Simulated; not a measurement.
# Si4Lu2Rh4, PBE: a self-consistent calculation at fixed positions

Program: an electronic-structure code (development build), plane waves with its own PAW datasets. The cell is strained, with displaced atoms. It was generated, and needn't be a real material.

## Input

Lengths are in Å, energies in eV and positions fractional. Keys for the starting density, mixing and convergence are left out.

```yaml
crystal:
  lattice:
    - [-2.021422, 2.014591, 4.856135]
    - [4.040216, 0.005398, -0.00327]
    - [0.010797, 8.029727, 0.016067]
  atoms:
    - { symbol: Si, position: [0.730246, 0.34798, 0.309967] }
    - { symbol: Si, position: [0.720972, 0.326173, 0.818912] }
    - { symbol: Si, position: [0.242776, 0.559096, 0.184756] }
    - { symbol: Si, position: [0.274153, 0.633731, 0.679882] }
    - { symbol: Lu, position: [0.987694, 0.008302, 0.999701] }
    - { symbol: Lu, position: [0.017142, 0.012217, 0.500585] }
    - { symbol: Rh, position: [0.462973, 0.197327, 0.628403] }
    - { symbol: Rh, position: [0.501807, 0.302235, 0.129979] }
    - { symbol: Rh, position: [0.454747, 0.712479, 0.898754] }
    - { symbol: Rh, position: [0.478993, 0.730593, 0.381252] }
kpoints:
  mp_grid: { grid: [4, 5, 3], shift: [0.0, 0.0, 0.5] }
magnetization:
  spin_polarized: false
scf:
  occupations: { method: fermi_dirac }
  lower_state_search: "off"
hamiltonian:
  pseudopotentials: { kind: paw }
  xc: pbe
basis:
  ecutwfc: 420
```

## Result

- Free energy: -57627.3106 eV per cell, -5762.7311 eV per atom (its zero depends on the PAW datasets)
- Energy extrapolated to zero smearing: -57627.2228 eV per cell
- Valence electrons: 134
- k-points at the start of the run: 31
- Spin: not polarised

Electrons near each atom are the smooth valence density's integral over a sphere (radii in Å: Si 1.40, Lu 1.40, Rh 1.40). The spheres may overlap, only waves up to 11 Å⁻¹ are summed, and the values aren't ionic charges.

| Atom | Electrons |
|---|---|
| Si 1 | 4.09 |
| Si 2 | 3.84 |
| Si 3 | 4.75 |
| Si 4 | 4.51 |
| Lu 5 | 22.87 |
| Lu 6 | 22.85 |
| Rh 7 | 16.84 |
| Rh 8 | 16.99 |
| Rh 9 | 16.85 |
| Rh 10 | 16.82 |

Long-wave Fourier components of the smooth valence density, as its integral over the cell times exp(-iG·r), in electrons:

| h k l | d, Å | Re | Im |
|---|---|---|---|
| 0 0 1 | 7.409 | 1.07 | -1.43 |
| 1 0 1 | 5.047 | 3.05 | 6.08 |
| 1 0 0 | 4.850 | -14.3 | -9.62 |
| 1 -1 0 | 3.732 | 35.6 | 3.32 |
| 0 1 0 | 3.728 | 29.1 | -2.65 |
| 1 0 2 | 3.715 | 32.5 | -1.22 |
| 0 0 2 | 3.704 | 36.9 | -0.75 |
| 0 1 1 | 3.552 | -6.17 | 6.60 |
| 1 -1 1 | 3.547 | 4.48 | 0.15 |
| 1 0 -1 | 3.488 | -3.59 | 2.73 |
| 1 -1 -1 | 3.154 | 1.42 | 7.90 |
| 0 1 -1 | 3.145 | -6.81 | -4.46 |
| 0 1 2 | 2.852 | -3.15 | -0.07 |
| 1 -1 2 | 2.844 | -3.62 | 3.16 |

This state isn't known to be the ground state.
